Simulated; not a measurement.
# FRb2Cl6, PBE: a self-consistent calculation at fixed positions

Program: an electronic-structure code (development build), plane waves with its own PAW datasets. The cell is a known structure type with other elements put in, then strained and with its atoms displaced. It was generated, and needn't be a real material.

## Input

Lengths are in Å, energies in eV and positions fractional. Keys for the starting density, mixing and convergence are left out.

```yaml
crystal:
  lattice:
    - [-0.047516, 5.071001, 5.121791]
    - [5.075562, -0.045465, 5.119741]
    - [5.077755, 5.071144, -0.047659]
  atoms:
    - { symbol: F, position: [0.978638, 0.993175, 0.018822] }
    - { symbol: Rb, position: [0.233547, 0.23476, 0.215399] }
    - { symbol: Rb, position: [0.75548, 0.705505, 0.757597] }
    - { symbol: Cl, position: [0.775559, 0.227563, 0.233054] }
    - { symbol: Cl, position: [0.215975, 0.72965, 0.306976] }
    - { symbol: Cl, position: [0.283763, 0.739413, 0.721215] }
    - { symbol: Cl, position: [0.686612, 0.250113, 0.803582] }
    - { symbol: Cl, position: [0.242372, 0.214457, 0.790368] }
    - { symbol: Cl, position: [0.772326, 0.762785, 0.250983] }
kpoints:
  mp_grid: { grid: [3, 3, 3], shift: [0.0, 0.5, 0.5] }
magnetization:
  spin_polarized: false
scf:
  occupations: { method: fermi_dirac }
  lower_state_search: "off"
hamiltonian:
  pseudopotentials: { kind: paw }
  xc: pbe
basis:
  ecutwfc: 420
```

## Result

- Free energy: -13821.6544 eV per cell, -1535.7394 eV per atom (its zero depends on the PAW datasets)
- Energy extrapolated to zero smearing: -13821.4477 eV per cell
- Valence electrons: 67
- k-points at the start of the run: 14
- Spin: not polarised

Electrons near each atom are the smooth valence density's integral over a sphere (radii in Å: F 0.96, Rb 1.40, Cl 1.28). The spheres may overlap, only waves up to 11 Å⁻¹ are summed, and the values aren't ionic charges.

| Atom | Electrons |
|---|---|
| F 1 | 6.42 |
| Rb 2 | 7.45 |
| Rb 3 | 7.44 |
| Cl 4 | 5.96 |
| Cl 5 | 5.97 |
| Cl 6 | 5.95 |
| Cl 7 | 5.97 |
| Cl 8 | 5.97 |
| Cl 9 | 5.95 |

Long-wave Fourier components of the smooth valence density, as its integral over the cell times exp(-iG·r), in electrons:

| h k l | d, Å | Re | Im |
|---|---|---|---|
| 1 0 0 | 5.923 | 7.18 | 0.49 |
| 0 0 1 | 5.923 | 9.20 | -0.77 |
| 0 1 0 | 5.920 | 6.70 | 0.14 |
| 1 1 1 | 5.850 | 6.30 | -0.24 |
| 1 1 0 | 5.144 | 4.06 | 1.04 |
| 0 1 1 | 5.100 | 4.62 | -10.4 |
| 1 0 1 | 5.093 | 4.45 | -3.38 |
| 1 0 -1 | 3.640 | 6.05 | 8.25 |
| 0 1 -1 | 3.636 | 8.13 | -3.57 |
| 1 -1 0 | 3.620 | 7.60 | -1.65 |
| 1 2 1 | 3.604 | 6.49 | 5.07 |
| 2 1 1 | 3.603 | 7.11 | 1.88 |
| 1 1 2 | 3.588 | 6.52 | 2.51 |
| 1 1 -1 | 3.110 | 0.64 | 1.16 |

This state isn't known to be the ground state.
